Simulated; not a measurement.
# Au12Li6C12, r2SCAN: a self-consistent calculation at fixed positions

Program: an electronic-structure code (development build), plane waves with its own PAW datasets. The cell is a slab in vacuum. It was generated, and needn't be a real material.

## Input

Lengths are in Å, energies in eV and positions fractional. Keys for the starting density, mixing and convergence are left out.

```yaml
crystal:
  lattice:
    - [2.746734, 0.0, 0.0]
    - [-1.368482, -4.814983, 0.0]
    - [0.0, 0.0, 43.18048835]
  atoms:
    - { symbol: Au, position: [0.726189, 0.569977, 0.36874906] }
    - { symbol: Au, position: [0.784666, 0.565478, 0.58571155] }
    - { symbol: Au, position: [0.625175, 0.571459, 0.80211287] }
    - { symbol: Au, position: [0.229157, 0.47749, 0.26450098] }
    - { symbol: Au, position: [0.16162, 0.459506, 0.47869601] }
    - { symbol: Au, position: [0.12471, 0.44228, 0.69781981] }
    - { symbol: Au, position: [0.995477, 0.999537, 0.20894572] }
    - { symbol: Au, position: [0.92378, 0.052824, 0.42652091] }
    - { symbol: Au, position: [0.86844, 0.014354, 0.64237042] }
    - { symbol: Au, position: [0.011729, 0.010772, 0.31521178] }
    - { symbol: Au, position: [0.807337, 0.061006, 0.54001852] }
    - { symbol: Au, position: [0.870146, 0.023304, 0.75074158] }
    - { symbol: Li, position: [0.442445, 0.033552, 0.36877061] }
    - { symbol: Li, position: [0.533206, 0.078864, 0.59137669] }
    - { symbol: Li, position: [0.406012, 0.022899, 0.80315183] }
    - { symbol: Li, position: [0.436162, 0.957697, 0.26082759] }
    - { symbol: Li, position: [0.340341, 0.948312, 0.47938085] }
    - { symbol: Li, position: [0.441486, 0.887004, 0.69864893] }
    - { symbol: C, position: [0.867267, 0.616503, 0.19684817] }
    - { symbol: C, position: [0.71167, 0.611419, 0.41216086] }
    - { symbol: C, position: [0.769324, 0.601154, 0.63703037] }
    - { symbol: C, position: [0.254042, 0.445235, 0.30571493] }
    - { symbol: C, position: [0.146449, 0.420272, 0.52244789] }
    - { symbol: C, position: [0.119674, 0.417153, 0.74177873] }
    - { symbol: C, position: [0.150766, 0.456086, 0.22000712] }
    - { symbol: C, position: [0.224508, 0.392067, 0.43871309] }
    - { symbol: C, position: [0.082781, 0.386252, 0.65664147] }
    - { symbol: C, position: [0.779336, 0.596633, 0.32897319] }
    - { symbol: C, position: [0.733256, 0.61254, 0.54647062] }
    - { symbol: C, position: [0.727534, 0.66741, 0.76289816] }
kpoints:
  mp_grid: { grid: [7, 4, 1], shift: [0.5, 0.0, 0.0] }
magnetization:
  spin_polarized: false
scf:
  occupations: { method: fermi_dirac }
  lower_state_search: "off"
hamiltonian:
  pseudopotentials: { kind: paw }
  xc: r2scan
efield:
  axis: 3
  dipole_correction: true
basis:
  ecutwfc: 500
```

## Result

- Free energy: -162170.6174 eV per cell, -5405.6872 eV per atom (its zero depends on the PAW datasets)
- Energy extrapolated to zero smearing: -162170.4518 eV per cell
- Valence electrons: 294
- k-points at the start of the run: 15
- Spin: not polarised

Electrons near each atom are the smooth valence density's integral over a sphere (radii in Å: Au 1.40, Li 1.40, C 1.06). The spheres may overlap, only waves up to 11 Å⁻¹ are summed, and the values aren't ionic charges.

| Atom | Electrons |
|---|---|
| Au 1 | 18.85 |
| Au 2 | 18.54 |
| Au 3 | 18.33 |
| Au 4 | 18.66 |
| Au 5 | 18.74 |
| Au 6 | 18.73 |
| Au 7 | 18.14 |
| Au 8 | 18.48 |
| Au 9 | 18.40 |
| Au 10 | 18.16 |
| Au 11 | 18.22 |
| Au 12 | 18.69 |
| Li 13 | 2.92 |
| Li 14 | 3.26 |
| Li 15 | 2.90 |
| Li 16 | 3.07 |
| Li 17 | 2.90 |
| Li 18 | 3.23 |
| C 19 | 3.67 |
| C 20 | 3.72 |
| C 21 | 3.65 |
| C 22 | 4.05 |
| C 23 | 3.92 |
| C 24 | 3.88 |
| C 25 | 3.83 |
| C 26 | 4.40 |
| C 27 | 4.19 |
| C 28 | 4.25 |
| C 29 | 4.06 |
| C 30 | 4.31 |

Long-wave Fourier components of the smooth valence density, as its integral over the cell times exp(-iG·r), in electrons:

| h k l | d, Å | Re | Im |
|---|---|---|---|
| 0 0 1 | 43.181 | -128 | 3.79 |
| 0 0 2 | 21.590 | -60.9 | 1.84 |
| 0 0 3 | 14.393 | 9.27 | 0.22 |
| 0 0 4 | 10.795 | 36.9 | -6.39 |
| 0 0 5 | 8.636 | 21.1 | 2.07 |
| 0 0 6 | 7.197 | -12.4 | 2.29 |
| 0 0 7 | 6.169 | -17.3 | -1.74 |
| 0 0 8 | 5.398 | -20.9 | -0.58 |
| 0 1 0 | 4.815 | -14.5 | -2.88 |
| 0 0 9 | 4.798 | 25.3 | 8.64 |
| 0 1 1 | 4.785 | 7.65 | 1.90 |
| 0 1 -1 | 4.785 | 7.41 | 16.8 |
| 0 1 2 | 4.699 | -6.19 | -19.4 |
| 0 1 -2 | 4.699 | 6.54 | 3.03 |

This state isn't known to be the ground state.
